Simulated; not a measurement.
# Al2HgSe4, a composed functional: a self-consistent calculation at fixed positions

Program: an electronic-structure code (development build), plane waves with its own PAW datasets. The cell is a known structure type with other elements put in, at an estimated volume, with no exact symmetry. It was generated, and needn't be a real material.

## Input

Lengths are in Å, energies in eV and positions fractional. Keys for the starting density, mixing and convergence are left out.

```yaml
crystal:
  lattice:
    - [0.05372424, 5.61727425, 0.11641185]
    - [5.62884477, 0.05372424, -0.00964394]
    - [2.85035698, 2.72598056, -5.28091529]
  atoms:
    - { symbol: Al, position: [0.754347, 0.253798, 0.493099] }
    - { symbol: Hg, position: [0.002067, 0.000103, 0.004646] }
    - { symbol: Se, position: [0.40335, 0.413529, 0.72367] }
    - { symbol: Se, position: [0.582326, 0.124274, 0.277957] }
    - { symbol: Se, position: [0.86762, 0.866856, 0.721551] }
    - { symbol: Se, position: [0.133703, 0.605061, 0.276205] }
    - { symbol: Al, position: [0.506431, 0.494357, 0.990021] }
kpoints:
  mp_grid: { grid: [4, 4, 4], shift: [0.5, 0.5, 0.5] }
magnetization:
  spin_polarized: false
scf:
  occupations: { method: gaussian, width: 0.0278 }
  lower_state_search: "off"
hamiltonian:
  pseudopotentials: { kind: paw }
  xc: { exchange: rpw86, correlation: pbe }
basis:
  ecutwfc: 420
```

## Result

- Free energy: -37005.8708 eV per cell, -5286.5530 eV per atom (its zero depends on the PAW datasets)
- Energy extrapolated to zero smearing: -37005.8708 eV per cell
- Valence electrons: 90
- k-points at the start of the run: 32
- Spin: not polarised

Electrons near each atom are the smooth valence density's integral over a sphere (radii in Å: Al 1.40, Hg 1.40, Se 1.40). The spheres may overlap, only waves up to 11 Å⁻¹ are summed, and the values aren't ionic charges.

| Atom | Electrons |
|---|---|
| Al 1 | 2.42 |
| Hg 2 | 18.68 |
| Se 3 | 15.22 |
| Se 4 | 15.23 |
| Se 5 | 15.22 |
| Se 6 | 15.19 |
| Al 7 | 2.46 |

Long-wave Fourier components of the smooth valence density, as its integral over the cell times exp(-iG·r), in electrons:

| h k l | d, Å | Re | Im |
|---|---|---|---|
| 0 0 1 | 5.331 | 7.37 | -0.45 |
| 1 0 0 | 5.053 | 10.2 | 0.28 |
| 0 1 1 | 4.985 | 11.1 | -0.90 |
| 0 1 0 | 4.969 | 11.3 | 0.26 |
| 1 0 1 | 4.884 | 10.1 | -1.56 |
| 1 1 1 | 4.013 | 15.7 | -0.79 |
| 1 -1 0 | 3.937 | 15.5 | -0.55 |
| 1 1 0 | 3.248 | 14.3 | 44.3 |
| 1 -1 -1 | 3.216 | 15.9 | -44.2 |
| 1 1 2 | 3.166 | 14.4 | -44.5 |
| 1 -1 1 | 3.120 | 12.3 | 43.1 |
| 1 0 -1 | 3.060 | 17.3 | -0.72 |
| 0 1 2 | 3.010 | 16.4 | -2.21 |
| 0 1 -1 | 2.999 | 15.7 | 1.59 |

This state isn't known to be the ground state.
